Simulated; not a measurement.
# TiB2Ru3, PBE with spin-orbit coupling: a self-consistent calculation at fixed positions

Program: an electronic-structure code (development build), plane waves with its own PAW datasets. The cell is a known structure type with other elements put in, then strained and with its atoms displaced. It was generated, and needn't be a real material.

## Input

Lengths are in Å, energies in eV and positions fractional. Keys for the starting density, mixing and convergence are left out.

```yaml
crystal:
  lattice:
    - [5.155653, 0.021084, 0.021437]
    - [-2.559567, 4.324838, 0.035083]
    - [0.011843, 0.029218, 2.840396]
  atoms:
    - { symbol: Ti, position: [0.008172, 0.991267, 0.023718], spin: 1, spin_axis: [0.00417, 0.01029, 0.99994] }
    - { symbol: B, position: [0.331845, 0.667087, 0.965694] }
    - { symbol: B, position: [0.651676, 0.320146, 0.003625] }
    - { symbol: Ru, position: [0.509887, 0.992715, 0.486964], spin: 2, spin_axis: [0.00417, 0.01029, 0.99994] }
    - { symbol: Ru, position: [0.493177, 0.485514, 0.520567], spin: 2, spin_axis: [0.00417, 0.01029, 0.99994] }
    - { symbol: Ru, position: [0.991807, 0.510169, 0.516594], spin: 2, spin_axis: [0.00417, 0.01029, 0.99994] }
kpoints:
  mp_grid: { grid: [4, 4, 6], shift: [0.5, 0.0, 0.5] }
magnetization:
  noncollinear: true
  spin_orbit: true
scf:
  occupations: { method: fermi_dirac }
hamiltonian:
  pseudopotentials: { kind: paw_fr }
  xc: pbe
basis:
  ecutwfc: 420
```

## Result

- Free energy: -20452.2510 eV per cell, -3408.7085 eV per atom (its zero depends on the PAW datasets)
- Energy extrapolated to zero smearing: -20452.1808 eV per cell
- Valence electrons: 66
- k-points at the start of the run: 96
- Spin: spinor wavefunctions
- Total spin moment of the cell: about (0.0, 0.0, 0.2) μB

Electrons near each atom are the smooth valence density's integral over a sphere (radii in Å: Ti 1.40, B 1.15, Ru 1.40). The spheres may overlap, only waves up to 11 Å⁻¹ are summed, and the values aren't ionic charges. The spin moments are the program's own, under a smooth weight round each atom that overlaps its neighbours', so an atom can show some of a neighbour's spin and they needn't add up to the total.

| Atom | Electrons | Spin moment (x, y, z), μB |
|---|---|---|
| Ti 1 | 10.93 | 0.00, 0.00, 0.19 |
| B 2 | 3.89 | 0.00, 0.00, 0.00 |
| B 3 | 3.96 | 0.00, 0.00, 0.00 |
| Ru 4 | 16.32 | 0.00, 0.00, -0.01 |
| Ru 5 | 16.21 | 0.00, 0.00, -0.01 |
| Ru 6 | 16.11 | 0.00, 0.00, -0.01 |

Long-wave Fourier components of the smooth valence density, as its integral over the cell times exp(-iG·r), in electrons:

| h k l | d, Å | Re | Im |
|---|---|---|---|
| 1 0 0 | 4.447 | -5.50 | 0.29 |
| 1 -1 0 | 4.415 | -5.25 | -1.73 |
| 0 1 0 | 4.335 | -5.08 | 0.67 |
| 0 0 1 | 2.840 | -17.9 | 0.64 |
| 2 -1 0 | 2.578 | 0.12 | -3.61 |
| 1 1 0 | 2.530 | 0.09 | 1.53 |
| 1 -2 0 | 2.512 | 0.12 | 2.73 |
| 1 0 1 | 2.413 | 12.6 | -1.42 |
| 0 1 1 | 2.398 | 12.3 | -3.27 |
| 1 -1 -1 | 2.392 | 12.4 | -0.07 |
| 1 -1 1 | 2.385 | 12.1 | -0.40 |
| 1 0 -1 | 2.374 | 12.0 | -0.31 |
| 0 1 -1 | 2.353 | 12.2 | 3.42 |
| 2 0 0 | 2.224 | 25.1 | -0.19 |

This state isn't known to be the ground state.
